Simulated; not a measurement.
# Dy4Ga4Os2, PBE: a self-consistent calculation at fixed positions

Program: an electronic-structure code (development build), plane waves with its own PAW datasets. The cell is a known structure type with other elements put in, then strained and with its atoms displaced. It was generated, and needn't be a real material.

## Input

Lengths are in Å, energies in eV and positions fractional. Keys for the starting density, mixing and convergence are left out.

```yaml
crystal:
  lattice:
    - [7.473424, -0.091954, 0.100675]
    - [-0.091954, 7.462001, 0.01151]
    - [0.055088, 0.006298, 4.217806]
  atoms:
    - { symbol: Dy, position: [0.176559, 0.660159, 0.506436] }
    - { symbol: Dy, position: [0.332935, 0.168017, 0.508665] }
    - { symbol: Dy, position: [0.827169, 0.331635, 0.512543] }
    - { symbol: Dy, position: [0.66734, 0.817845, 0.503974] }
    - { symbol: Ga, position: [0.376749, 0.873933, 0.992836] }
    - { symbol: Ga, position: [0.129514, 0.372186, 0.005545] }
    - { symbol: Ga, position: [0.628285, 0.124194, 0.996987] }
    - { symbol: Ga, position: [0.86703, 0.616636, 0.023224] }
    - { symbol: Os, position: [0.004405, 0.003039, 0.986058] }
    - { symbol: Os, position: [0.500647, 0.496302, 0.009345] }
kpoints:
  mp_grid: { grid: [3, 3, 4], shift: [0.5, 0.0, 0.5] }
magnetization:
  spin_polarized: false
scf:
  occupations: { method: fermi_dirac }
  lower_state_search: "off"
hamiltonian:
  pseudopotentials: { kind: paw }
  xc: pbe
basis:
  ecutwfc: 420
```

## Result

- Free energy: -80309.6206 eV per cell, -8030.9621 eV per atom (its zero depends on the PAW datasets)
- Energy extrapolated to zero smearing: -80308.0448 eV per cell
- Valence electrons: 164
- k-points at the start of the run: 18
- Spin: not polarised

Electrons near each atom are the smooth valence density's integral over a sphere (radii in Å: Dy 1.40, Ga 1.40, Os 1.40). The spheres may overlap, only waves up to 11 Å⁻¹ are summed, and the values aren't ionic charges.

| Atom | Electrons |
|---|---|
| Dy 1 | 17.84 |
| Dy 2 | 17.85 |
| Dy 3 | 17.85 |
| Dy 4 | 17.84 |
| Ga 5 | 12.09 |
| Ga 6 | 12.07 |
| Ga 7 | 12.07 |
| Ga 8 | 12.06 |
| Os 9 | 14.32 |
| Os 10 | 14.36 |

Long-wave Fourier components of the smooth valence density, as its integral over the cell times exp(-iG·r), in electrons:

| h k l | d, Å | Re | Im |
|---|---|---|---|
| 1 0 0 | 7.470 | -2.12 | -0.07 |
| 0 1 0 | 7.460 | -2.47 | -0.88 |
| 1 -1 0 | 5.345 | -10.8 | 0.42 |
| 1 1 0 | 5.215 | -11.7 | -2.63 |
| 0 0 1 | 4.217 | 4.65 | 2.18 |
| 2 0 0 | 3.735 | -11.3 | -0.30 |
| 0 2 0 | 3.730 | -7.96 | -2.10 |
| 1 0 1 | 3.715 | 1.54 | 0.32 |
| 0 1 1 | 3.676 | 2.90 | 1.86 |
| 0 1 -1 | 3.665 | 0.10 | -4.26 |
| 1 0 -1 | 3.631 | -0.34 | 0.09 |
| 2 -1 0 | 3.373 | -10.0 | 1.04 |
| 1 -2 0 | 3.371 | 15.1 | -1.59 |
| 1 -1 1 | 3.337 | 12.6 | -1.59 |

This state isn't known to be the ground state.
